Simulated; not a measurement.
# Br2F6Rb2Ga2, PBE with spin-orbit coupling: a self-consistent calculation at fixed positions

Program: an electronic-structure code (development build), plane waves with its own PAW datasets. The cell is a known structure type with other elements put in, then strained and with its atoms displaced. It was generated, and needn't be a real material.

## Input

Lengths are in Å, energies in eV and positions fractional. Keys for the starting density, mixing and convergence are left out.

```yaml
crystal:
  lattice:
    - [7.559916, -0.045004, -0.057125]
    - [-1.055331, 4.294643, -0.013514]
    - [-3.022415, -2.413575, 7.939615]
  atoms:
    - { symbol: Br, position: [0.759675, 0.496881, 0.046991] }
    - { symbol: Br, position: [0.195438, 0.592971, 0.925201] }
    - { symbol: F, position: [0.437618, 0.444703, 0.314726] }
    - { symbol: F, position: [0.572665, 0.550042, 0.676929] }
    - { symbol: Rb, position: [0.684232, 0.967804, 0.330771] }
    - { symbol: Rb, position: [0.329591, 0.004772, 0.649267] }
    - { symbol: Ga, position: [0.201136, 0.315269, 0.262122] }
    - { symbol: Ga, position: [0.851935, 0.724558, 0.784248] }
    - { symbol: F, position: [0.152035, 0.317506, 0.426544] }
    - { symbol: F, position: [0.850129, 0.659127, 0.566215] }
    - { symbol: F, position: [0.241709, 0.758557, 0.33079] }
    - { symbol: F, position: [0.74459, 0.282479, 0.711203] }
kpoints:
  mp_grid: { grid: [3, 5, 3], shift: [0.5, 0.5, 0.0] }
magnetization:
  noncollinear: true
  spin_orbit: true
scf:
  occupations: { method: fermi_dirac, width: 0.1031 }
hamiltonian:
  pseudopotentials: { kind: paw_fr }
  xc: pbe
basis:
  ecutwfc: 420
```

## Result

- Free energy: -24523.2515 eV per cell, -2043.6043 eV per atom (its zero depends on the PAW datasets)
- Energy extrapolated to zero smearing: -24523.2403 eV per cell
- Valence electrons: 100
- k-points at the start of the run: 23
- Spin: spinor wavefunctions, with every site's spin moment under 0.01 μB

Electrons near each atom are the smooth valence density's integral over a sphere (radii in Å: Br 1.40, F 0.96, Rb 1.40, Ga 1.40). The spheres may overlap, only waves up to 11 Å⁻¹ are summed, and the values aren't ionic charges.

| Atom | Electrons |
|---|---|
| Br 1 | 5.97 |
| Br 2 | 5.98 |
| F 3 | 6.85 |
| F 4 | 6.72 |
| Rb 5 | 7.48 |
| Rb 6 | 7.49 |
| Ga 7 | 14.27 |
| Ga 8 | 12.53 |
| F 9 | 6.83 |
| F 10 | 6.68 |
| F 11 | 6.73 |
| F 12 | 6.74 |

Long-wave Fourier components of the smooth valence density, as its integral over the cell times exp(-iG·r), in electrons:

| h k l | d, Å | Re | Im |
|---|---|---|---|
| 0 0 1 | 7.904 | -18.4 | 0.59 |
| 1 0 0 | 6.678 | 1.91 | -0.62 |
| 1 0 -1 | 6.623 | 31.6 | 1.95 |
| 1 0 1 | 4.301 | -22.8 | 7.66 |
| 1 0 -2 | 4.257 | -7.97 | -5.40 |
| 0 1 -1 | 4.179 | 12.7 | 3.13 |
| 1 -1 0 | 4.168 | 12.4 | -5.18 |
| 0 1 0 | 4.093 | -21.1 | 3.72 |
| 0 0 2 | 3.952 | -26.4 | 8.38 |
| 1 -1 1 | 3.760 | 20.1 | -6.11 |
| 2 0 -1 | 3.665 | 18.7 | -4.14 |
| 1 -1 -1 | 3.618 | -31.1 | 2.05 |
| 0 1 -2 | 3.394 | 2.91 | 3.54 |
| 1 1 -1 | 3.360 | -3.74 | -0.28 |

This state isn't known to be the ground state.
